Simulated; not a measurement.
# Bi2Cr4O8, PBE +U: a self-consistent calculation at fixed positions

Program: an electronic-structure code (development build), plane waves with its own PAW datasets. The cell is a known structure type with other elements put in, at an estimated volume. It was generated, and needn't be a real material.

## Input

Lengths are in Å, energies in eV and positions fractional. Keys for the starting density, mixing and convergence are left out.

```yaml
crystal:
  lattice:
    - [0.0, 4.50983278, 4.50983278]
    - [4.50983278, 0.0, 4.50983278]
    - [4.50983278, 4.50983278, 0.0]
  atoms:
    - { symbol: Bi, position: [0.125, 0.125, 0.125], spin: 0.0 }
    - { symbol: Bi, position: [0.875, 0.875, 0.875], spin: 0.0 }
    - { symbol: Cr, position: [0.5, 0.5, 0.5], spin: 3.0 }
    - { symbol: Cr, position: [0.0, 0.5, 0.5], spin: 3.0 }
    - { symbol: Cr, position: [0.5, 0.5, 0.0], spin: 3.0 }
    - { symbol: Cr, position: [0.5, 0.0, 0.5], spin: 3.0 }
    - { symbol: O, position: [0.2648, 0.2648, 0.2648], spin: 0.0 }
    - { symbol: O, position: [0.2944, 0.7352, 0.7352], spin: 0.0 }
    - { symbol: O, position: [0.2648, 0.2648, 0.7056], spin: 0.0 }
    - { symbol: O, position: [0.7352, 0.2944, 0.7352], spin: 0.0 }
    - { symbol: O, position: [0.7056, 0.2648, 0.2648], spin: 0.0 }
    - { symbol: O, position: [0.7352, 0.7352, 0.7352], spin: 0.0 }
    - { symbol: O, position: [0.2648, 0.7056, 0.2648], spin: 0.0 }
    - { symbol: O, position: [0.7352, 0.7352, 0.2944], spin: 0.0 }
kpoints:
  mp_grid: { grid: [4, 4, 4], shift: [0.0, 0.0, 0.0] }
magnetization:
  spin_polarized: true
scf:
  occupations: { method: gaussian, width: 0.1356 }
hamiltonian:
  pseudopotentials: { kind: paw }
  xc: pbe
  hubbard:
    projectors: all-electron-ortho-atomic
    sites: [{ species: Cr, l: d, u: 7.08, j: 0.63 }]
basis:
  ecutwfc: 420
```

## Result

- Free energy: -42832.1090 eV per cell, -3059.4364 eV per atom (its zero depends on the PAW datasets)
- Energy extrapolated to zero smearing: -42832.0933 eV per cell
- Valence electrons: 134
- k-points at the start of the run: 36 (the crystal's symmetry wasn't imposed)
- Spin: collinear
- Total spin moment of the cell: about 14.0 μB

Electrons near each atom are the smooth valence density's integral over a sphere (radii in Å: Bi 1.40, Cr 1.40, O 0.95). The spheres may overlap, only waves up to 11 Å⁻¹ are summed, and the values aren't ionic charges. The spin moments are the program's own, from other spheres that don't overlap.

| Atom | Electrons | Spin moment, μB |
|---|---|---|
| Bi 1 | 12.86 | 0.01 |
| Bi 2 | 12.86 | 0.01 |
| Cr 3 | 13.30 | 3.07 |
| Cr 4 | 13.30 | 3.07 |
| Cr 5 | 13.22 | 2.83 |
| Cr 6 | 13.30 | 3.07 |
| O 7 | 5.70 | -0.10 |
| O 8 | 5.70 | -0.10 |
| O 9 | 5.71 | -0.04 |
| O 10 | 5.70 | -0.10 |
| O 11 | 5.70 | -0.10 |
| O 12 | 5.70 | -0.10 |
| O 13 | 5.70 | -0.10 |
| O 14 | 5.71 | -0.04 |

Long-wave Fourier components of the smooth valence density, as its integral over the cell times exp(-iG·r), in electrons:

| h k l | d, Å | Re | Im |
|---|---|---|---|
| 0 0 1 | 5.207 | -13.5 | 0.00 |
| 0 1 0 | 5.207 | -13.4 | 0.00 |
| 1 0 0 | 5.207 | -13.4 | 0.00 |
| 1 1 1 | 5.207 | 13.4 | 0.00 |
| 0 1 1 | 4.510 | 0.07 | 0.00 |
| 1 0 1 | 4.510 | 0.07 | 0.00 |
| 1 1 0 | 4.510 | -0.07 | 0.00 |
| 0 1 -1 | 3.189 | 18.0 | 0.00 |
| 1 0 -1 | 3.189 | 18.0 | 0.00 |
| 1 1 2 | 3.189 | -18.0 | 0.00 |
| 1 2 1 | 3.189 | -17.8 | 0.00 |
| 1 -1 0 | 3.189 | 17.8 | 0.00 |
| 2 1 1 | 3.189 | -17.8 | 0.00 |
| 0 1 2 | 2.720 | -25.7 | 0.00 |

This state isn't known to be the ground state.
